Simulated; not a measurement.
# Mg2Na2Sb2, r2SCAN: a self-consistent calculation at fixed positions

Program: an electronic-structure code (development build), plane waves with its own PAW datasets. The cell matches entry 9008323 of the Crystallography Open Database, at 0.978 times its volume per atom.

## Input

Lengths are in Å, energies in eV and positions fractional. Keys for the starting density, mixing and convergence are left out.

```yaml
crystal:
  lattice:
    - [4.619004, 0.0, 0.0]
    - [0.0, 4.619004, 0.0]
    - [0.0, 0.0, 7.58418]
  atoms:
    - { symbol: Mg, position: [0.0, 0.0, 0.0] }
    - { symbol: Mg, position: [0.5, 0.5, 0.0] }
    - { symbol: Na, position: [0.5, 0.0, 0.63839] }
    - { symbol: Na, position: [0.0, 0.5, 0.36161] }
    - { symbol: Sb, position: [0.5, 0.0, 0.22429] }
    - { symbol: Sb, position: [0.0, 0.5, 0.77571] }
kpoints:
  mp_grid: { grid: [4, 4, 3], shift: [0.5, 0.5, 0.0] }
magnetization:
  spin_polarized: false
scf:
  occupations: { method: fermi_dirac }
  lower_state_search: "off"
hamiltonian:
  pseudopotentials: { kind: paw }
  xc: r2scan
basis:
  ecutwfc: 500
```

## Result

- Free energy: -19832.3083 eV per cell, -3305.3847 eV per atom (its zero depends on the PAW datasets)
- Energy extrapolated to zero smearing: -19832.3083 eV per cell
- Valence electrons: 68
- k-points at the start of the run: 6
- Spin: not polarised

Electrons near each atom are the smooth valence density's integral over a sphere (radii in Å: Mg 1.40, Na 1.40, Sb 1.40). The spheres may overlap, only waves up to 11 Å⁻¹ are summed, and the values aren't ionic charges.

| Atom | Electrons |
|---|---|
| Mg 1 | 8.93 |
| Mg 2 | 8.93 |
| Na 3 | 8.20 |
| Na 4 | 8.20 |
| Sb 5 | 13.26 |
| Sb 6 | 13.26 |

Long-wave Fourier components of the smooth valence density, as its integral over the cell times exp(-iG·r), in electrons:

| h k l | d, Å | Re | Im |
|---|---|---|---|
| 0 0 1 | 7.584 | 12.1 | 0.00 |
| 0 1 1 | 3.945 | 0.00 | -10.4 |
| 0 1 -1 | 3.945 | 0.00 | 10.4 |
| 1 0 1 | 3.945 | 0.00 | 10.4 |
| 1 0 -1 | 3.945 | 0.00 | -10.4 |
| 0 0 2 | 3.792 | -7.09 | 0.00 |
| 1 1 0 | 3.266 | -18.2 | 0.00 |
| 1 -1 0 | 3.266 | -18.2 | 0.00 |
| 1 1 1 | 3.000 | 19.8 | 0.00 |
| 1 1 -1 | 3.000 | 19.8 | 0.00 |
| 1 -1 1 | 3.000 | 19.8 | 0.00 |
| 1 -1 -1 | 3.000 | 19.8 | 0.00 |
| 0 1 2 | 2.931 | 0.00 | -18.6 |
| 0 1 -2 | 2.931 | 0.00 | 18.6 |

This state isn't known to be the ground state.
